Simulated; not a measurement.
# Be3Si6, PBE0: a self-consistent calculation at fixed positions

Program: an electronic-structure code (development build), plane waves with its own PAW datasets. The cell is a known structure type with other elements put in, at an estimated volume. It was generated, and needn't be a real material.

## Input

Lengths are in Å, energies in eV and positions fractional. Keys for the starting density, mixing and convergence are left out.

```yaml
crystal:
  lattice:
    - [4.283663, 0.0, 0.0]
    - [-2.141832, 3.709761, 0.0]
    - [0.0, 0.0, 6.15753]
  atoms:
    - { symbol: Be, position: [0.5, 0.5, 0.16667] }
    - { symbol: Be, position: [0.0, 0.5, 0.83333] }
    - { symbol: Be, position: [0.5, 0.0, 0.5] }
    - { symbol: Si, position: [0.16559, 0.33118, 0.5] }
    - { symbol: Si, position: [0.83441, 0.16559, 0.16667] }
    - { symbol: Si, position: [0.66882, 0.83441, 0.83333] }
    - { symbol: Si, position: [0.83441, 0.66882, 0.5] }
    - { symbol: Si, position: [0.16559, 0.83441, 0.16667] }
    - { symbol: Si, position: [0.33118, 0.16559, 0.83333] }
kpoints:
  mp_grid: { grid: [3, 3, 2], shift: [0, 0, 0] }
magnetization:
  spin_polarized: false
scf:
  occupations: { method: fermi_dirac, width: 0.0135 }
hamiltonian:
  pseudopotentials: { kind: paw }
  xc: pbe0
basis:
  ecutwfc: 420
```

## Result

The hybrid ran on the mesh above. Its free energy and density were then corrected to a 5×5×3 mesh, by adding the change that a PBE run showed between the two meshes.

- Free energy: -4091.8123 eV per cell, -454.6458 eV per atom (its zero depends on the PAW datasets)
- Valence electrons: 30
- k-points at the start of the run: 6
- Spin: not polarised

Electrons near each atom are the smooth valence density's integral over a sphere (radii in Å: Be 1.31, Si 1.40). The spheres may overlap, only waves up to 11 Å⁻¹ are summed, and the values aren't ionic charges.

| Atom | Electrons |
|---|---|
| Be 1 | 2.31 |
| Be 2 | 2.31 |
| Be 3 | 2.31 |
| Si 4 | 3.93 |
| Si 5 | 3.93 |
| Si 6 | 3.93 |
| Si 7 | 3.93 |
| Si 8 | 3.93 |
| Si 9 | 3.93 |

Long-wave Fourier components of the smooth valence density, as its integral over the cell times exp(-iG·r), in electrons:

| h k l | d, Å | Re | Im |
|---|---|---|---|
| 0 1 0 | 3.710 | 0.95 | 0.00 |
| 1 0 0 | 3.710 | 0.95 | 0.00 |
| 1 -1 0 | 3.710 | 0.95 | 0.00 |
| 0 1 1 | 3.178 | 1.16 | 0.00 |
| 0 1 -1 | 3.178 | 1.16 | 0.00 |
| 1 0 1 | 3.178 | -0.58 | -1.00 |
| 1 0 -1 | 3.178 | -0.58 | 1.00 |
| 1 -1 1 | 3.178 | -0.58 | 1.00 |
| 1 -1 -1 | 3.178 | -0.58 | -1.00 |
| 0 1 2 | 2.369 | -0.29 | 0.00 |
| 0 1 -2 | 2.369 | -0.29 | 0.00 |
| 1 0 2 | 2.369 | 0.15 | -0.25 |
| 1 0 -2 | 2.369 | 0.15 | 0.25 |
| 1 -1 2 | 2.369 | 0.15 | 0.25 |

This state isn't known to be the ground state.
